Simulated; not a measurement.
# Rh3LaB, r2SCAN: a self-consistent calculation at fixed positions

Program: an electronic-structure code (development build), plane waves with its own PAW datasets. The cell is strained, with displaced atoms. It was generated, and needn't be a real material.

## Input

Lengths are in Å, energies in eV and positions fractional. Keys for the starting density, mixing and convergence are left out.

```yaml
crystal:
  lattice:
    - [4.170122, -0.03055, 0.040172]
    - [-0.03055, 4.207426, -0.012943]
    - [0.040172, -0.012943, 4.185929]
  atoms:
    - { symbol: Rh, position: [0.02468, 0.522528, 0.535551] }
    - { symbol: Rh, position: [0.476069, 0.98027, 0.523619] }
    - { symbol: Rh, position: [0.494791, 0.535878, 0.952763] }
    - { symbol: La, position: [0.021752, 0.983373, 0.023101] }
    - { symbol: B, position: [0.474585, 0.566695, 0.489094] }
kpoints:
  mp_grid: { grid: [4, 4, 4], shift: [0.5, 0.0, 0.5] }
magnetization:
  spin_polarized: false
scf:
  occupations: { method: fermi_dirac }
  lower_state_search: "off"
hamiltonian:
  pseudopotentials: { kind: paw }
  xc: r2scan
basis:
  ecutwfc: 500
```

## Result

- Free energy: -25668.6779 eV per cell, -5133.7356 eV per atom (its zero depends on the PAW datasets)
- Energy extrapolated to zero smearing: -25668.6270 eV per cell
- Valence electrons: 65
- k-points at the start of the run: 32
- Spin: not polarised

Electrons near each atom are the smooth valence density's integral over a sphere (radii in Å: Rh 1.40, La 1.40, B 1.15). The spheres may overlap, only waves up to 11 Å⁻¹ are summed, and the values aren't ionic charges.

| Atom | Electrons |
|---|---|
| Rh 1 | 16.72 |
| Rh 2 | 16.86 |
| Rh 3 | 16.73 |
| La 4 | 8.49 |
| B 5 | 4.09 |

Long-wave Fourier components of the smooth valence density, as its integral over the cell times exp(-iG·r), in electrons:

| h k l | d, Å | Re | Im |
|---|---|---|---|
| 0 1 0 | 4.207 | -8.45 | 8.07 |
| 0 0 1 | 4.185 | -9.13 | 7.80 |
| 1 0 0 | 4.169 | -9.00 | -5.71 |
| 1 -1 0 | 2.983 | -6.09 | 2.49 |
| 1 0 1 | 2.982 | -4.25 | -0.26 |
| 0 1 -1 | 2.976 | -3.88 | 3.63 |
| 0 1 1 | 2.958 | -6.14 | -4.99 |
| 1 1 0 | 2.940 | -4.76 | -2.30 |
| 1 0 -1 | 2.926 | -5.48 | 5.34 |
| 1 -1 1 | 2.450 | 26.4 | -0.10 |
| 1 1 1 | 2.417 | 26.3 | -2.52 |
| 1 -1 -1 | 2.409 | 27.2 | 2.15 |
| 1 1 -1 | 2.395 | 25.5 | -0.59 |
| 0 2 0 | 2.103 | 22.3 | -3.45 |

This state isn't known to be the ground state.
